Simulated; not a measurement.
# Cu2Sc2O4, r2SCAN: a self-consistent calculation at fixed positions

Program: an electronic-structure code (development build), plane waves with its own PAW datasets. The cell matches entry 4000159 of the Crystallography Open Database, at 0.996 times its volume per atom.

## Input

Lengths are in Å, energies in eV and positions fractional. Keys for the starting density, mixing and convergence are left out.

```yaml
crystal:
  lattice:
    - [3.21209762, 0.0, 0.0]
    - [-1.60604881, 2.78175404, 0.0]
    - [0.0, 0.0, 11.39174157]
  atoms:
    - { symbol: Cu, position: [0.3333, 0.6667, 0.25] }
    - { symbol: Cu, position: [0.6666, 0.3333, 0.75] }
    - { symbol: Sc, position: [0.0, 0.0, 0.0] }
    - { symbol: Sc, position: [0.0, 0.0, 0.5] }
    - { symbol: O, position: [0.3333, 0.6667, 0.08945] }
    - { symbol: O, position: [0.6666, 0.3333, 0.58945] }
    - { symbol: O, position: [0.3333, 0.6667, 0.41055] }
    - { symbol: O, position: [0.6667, 0.3334, 0.91055] }
kpoints:
  mp_grid: { grid: [6, 6, 2], shift: [0.0, 0.0, 0.0] }
magnetization:
  spin_polarized: false
scf:
  occupations: { method: fermi_dirac, width: 0.0444 }
  lower_state_search: "off"
hamiltonian:
  pseudopotentials: { kind: paw }
  xc: r2scan
basis:
  ecutwfc: 500
```

## Result

- Free energy: -19828.3615 eV per cell, -2478.5452 eV per atom (its zero depends on the PAW datasets)
- Energy extrapolated to zero smearing: -19828.3615 eV per cell
- Valence electrons: 84
- k-points at the start of the run: 40
- Spin: not polarised

Electrons near each atom are the smooth valence density's integral over a sphere (radii in Å: Cu 1.40, Sc 1.40, O 0.95). The spheres may overlap, only waves up to 11 Å⁻¹ are summed, and the values aren't ionic charges.

| Atom | Electrons |
|---|---|
| Cu 1 | 19.02 |
| Cu 2 | 19.02 |
| Sc 3 | 9.93 |
| Sc 4 | 9.93 |
| O 5 | 5.82 |
| O 6 | 5.82 |
| O 7 | 5.82 |
| O 8 | 5.82 |

Long-wave Fourier components of the smooth valence density, as its integral over the cell times exp(-iG·r), in electrons:

| h k l | d, Å | Re | Im |
|---|---|---|---|
| 0 0 2 | 5.696 | -7.13 | 0.00 |
| 0 0 4 | 2.848 | 29.7 | 0.00 |
| 1 0 0 | 2.782 | -10.9 | -0.01 |
| 1 -1 0 | 2.782 | -10.9 | -0.01 |
| 0 1 0 | 2.782 | -10.9 | 0.00 |
| 1 0 1 | 2.702 | -31.7 | -0.01 |
| 1 0 -1 | 2.702 | 31.7 | 0.01 |
| 1 -1 1 | 2.702 | 31.7 | 0.01 |
| 1 -1 -1 | 2.702 | -31.7 | -0.01 |
| 0 1 1 | 2.702 | 31.7 | 0.00 |
| 0 1 -1 | 2.702 | -31.7 | 0.00 |
| 1 0 2 | 2.500 | 20.5 | 0.01 |
| 1 0 -2 | 2.500 | 20.5 | 0.00 |
| 1 -1 2 | 2.500 | 20.5 | 0.00 |

This state isn't known to be the ground state.
